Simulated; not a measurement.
# ITmO4Bi2Sr2Cl2, r2SCAN: a self-consistent calculation at fixed positions

Program: an electronic-structure code (development build), plane waves with its own PAW datasets. The cell is a stack of two films. It was generated, and needn't be a real material.

## Input

Lengths are in Å, energies in eV and positions fractional. Keys for the starting density, mixing and convergence are left out.

```yaml
crystal:
  lattice:
    - [3.87472, 0.023949, -0.001748]
    - [0.023949, 3.844916, -0.015592]
    - [-0.008011, -0.071479, 17.812323]
  atoms:
    - { symbol: I, position: [0.146073, 0.929682, 0.069908] }
    - { symbol: Tm, position: [0.138457, 0.946514, 0.330157] }
    - { symbol: O, position: [0.653001, 0.940888, 0.270581] }
    - { symbol: O, position: [0.169985, 0.466901, 0.25392] }
    - { symbol: O, position: [0.645132, 0.952464, 0.407237] }
    - { symbol: O, position: [0.141514, 0.426752, 0.393021] }
    - { symbol: Bi, position: [0.634882, 0.430283, 0.194302] }
    - { symbol: Bi, position: [0.660039, 0.442088, 0.468979] }
    - { symbol: Sr, position: [0.280965, 0.702867, 0.698133] }
    - { symbol: Sr, position: [0.33762, 0.719112, 0.92568] }
    - { symbol: Cl, position: [0.832796, 0.164745, 0.586085] }
    - { symbol: Cl, position: [0.820223, 0.172286, 0.815292] }
kpoints:
  mp_grid: { grid: [5, 5, 1], shift: [0.5, 0.5, 0.5] }
magnetization:
  spin_polarized: false
scf:
  occupations: { method: fermi_dirac }
  lower_state_search: standard
hamiltonian:
  pseudopotentials: { kind: paw }
  xc: r2scan
basis:
  ecutwfc: 500
```

## Result

- Free energy: -56832.1302 eV per cell, -4736.0108 eV per atom (its zero depends on the PAW datasets)
- Energy extrapolated to zero smearing: -56831.8913 eV per cell
- Valence electrons: 128
- k-points at the start of the run: 13
- Spin: not polarised

Electrons near each atom are the smooth valence density's integral over a sphere (radii in Å: I 1.40, Tm 1.40, O 0.95, Bi 1.40, Sr 1.40, Cl 1.28). The spheres may overlap, only waves up to 11 Å⁻¹ are summed, and the values aren't ionic charges.

| Atom | Electrons |
|---|---|
| I 1 | 15.22 |
| Tm 2 | 21.11 |
| O 3 | 5.72 |
| O 4 | 5.74 |
| O 5 | 5.72 |
| O 6 | 5.71 |
| Bi 7 | 12.74 |
| Bi 8 | 12.82 |
| Sr 9 | 8.02 |
| Sr 10 | 8.10 |
| Cl 11 | 6.32 |
| Cl 12 | 6.20 |

Long-wave Fourier components of the smooth valence density, as its integral over the cell times exp(-iG·r), in electrons:

| h k l | d, Å | Re | Im |
|---|---|---|---|
| 0 0 1 | 17.812 | -13.3 | -39.1 |
| 0 0 2 | 8.906 | -10.3 | 16.2 |
| 0 0 3 | 5.937 | 11.7 | -6.29 |
| 0 0 4 | 4.453 | -2.95 | -5.36 |
| 1 0 0 | 3.874 | 7.00 | -10.5 |
| 0 1 0 | 3.845 | 11.8 | 6.77 |
| 1 0 -1 | 3.787 | 7.40 | -7.26 |
| 1 0 1 | 3.785 | -5.54 | -18.1 |
| 0 1 -1 | 3.764 | 3.98 | 16.9 |
| 0 1 1 | 3.752 | 6.03 | 1.31 |
| 0 0 5 | 3.562 | -8.57 | -6.83 |
| 1 0 -2 | 3.554 | -8.57 | 1.27 |
| 1 0 2 | 3.552 | 3.21 | 8.21 |
| 0 1 -2 | 3.540 | 1.46 | -9.07 |

This state isn't known to be the ground state.
